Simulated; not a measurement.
# Cm2Cl6, PBE: a self-consistent calculation at fixed positions

Program: an electronic-structure code (development build), plane waves with its own PAW datasets. The cell matches entry 4031518 of the Crystallography Open Database, at 1.003 times its volume per atom.

## Input

Lengths are in Å, energies in eV and positions fractional. Keys for the starting density, mixing and convergence are left out.

```yaml
crystal:
  lattice:
    - [3.690996, 6.392992, 0.0]
    - [-3.690996, 6.392992, 0.0]
    - [0.0, 0.0, 4.189365]
  atoms:
    - { symbol: Cm, position: [0.3333, 0.3334, 0.25] }
    - { symbol: Cm, position: [0.6666, 0.6667, 0.75] }
    - { symbol: Cl, position: [0.3882, 0.9136, 0.25] }
    - { symbol: Cl, position: [0.0864, 0.3018, 0.75] }
    - { symbol: Cl, position: [0.6982, 0.3882, 0.25] }
    - { symbol: Cl, position: [0.6118, 0.0864, 0.75] }
    - { symbol: Cl, position: [0.9136, 0.6982, 0.25] }
    - { symbol: Cl, position: [0.3018, 0.6118, 0.75] }
kpoints:
  mp_grid: { grid: [3, 3, 4], shift: [0.0, 0.0, 0.5] }
magnetization:
  spin_polarized: false
scf:
  occupations: { method: fermi_dirac }
  lower_state_search: "off"
hamiltonian:
  pseudopotentials: { kind: paw }
  xc: pbe
basis:
  ecutwfc: 420
```

## Result

- Free energy: -38871.9932 eV per cell, -4858.9991 eV per atom (its zero depends on the PAW datasets)
- Energy extrapolated to zero smearing: -38871.2087 eV per cell
- Valence electrons: 78
- k-points at the start of the run: 10
- Spin: not polarised

Electrons near each atom are the smooth valence density's integral over a sphere (radii in Å: Cm 1.40, Cl 1.28). The spheres may overlap, only waves up to 11 Å⁻¹ are summed, and the values aren't ionic charges.

| Atom | Electrons |
|---|---|
| Cm 1 | 15.30 |
| Cm 2 | 15.30 |
| Cl 3 | 6.23 |
| Cl 4 | 6.23 |
| Cl 5 | 6.23 |
| Cl 6 | 6.23 |
| Cl 7 | 6.23 |
| Cl 8 | 6.23 |

Long-wave Fourier components of the smooth valence density, as its integral over the cell times exp(-iG·r), in electrons:

| h k l | d, Å | Re | Im |
|---|---|---|---|
| 0 1 0 | 6.393 | -17.8 | 0.00 |
| 1 0 0 | 6.393 | -17.8 | 0.00 |
| 1 1 0 | 6.393 | -17.8 | 0.00 |
| 1 -1 0 | 3.691 | 12.8 | 0.01 |
| 1 2 0 | 3.691 | 12.8 | -0.01 |
| 2 1 0 | 3.691 | 12.8 | 0.01 |
| 0 1 1 | 3.504 | -12.1 | 0.01 |
| 0 1 -1 | 3.504 | 12.1 | -0.01 |
| 1 0 1 | 3.504 | -12.1 | -0.01 |
| 1 0 -1 | 3.504 | 12.1 | 0.01 |
| 1 1 1 | 3.504 | 12.1 | 0.00 |
| 1 1 -1 | 3.504 | -12.1 | 0.00 |
| 0 2 0 | 3.196 | -11.3 | 0.01 |
| 2 0 0 | 3.196 | -11.3 | -0.01 |

This state isn't known to be the ground state.
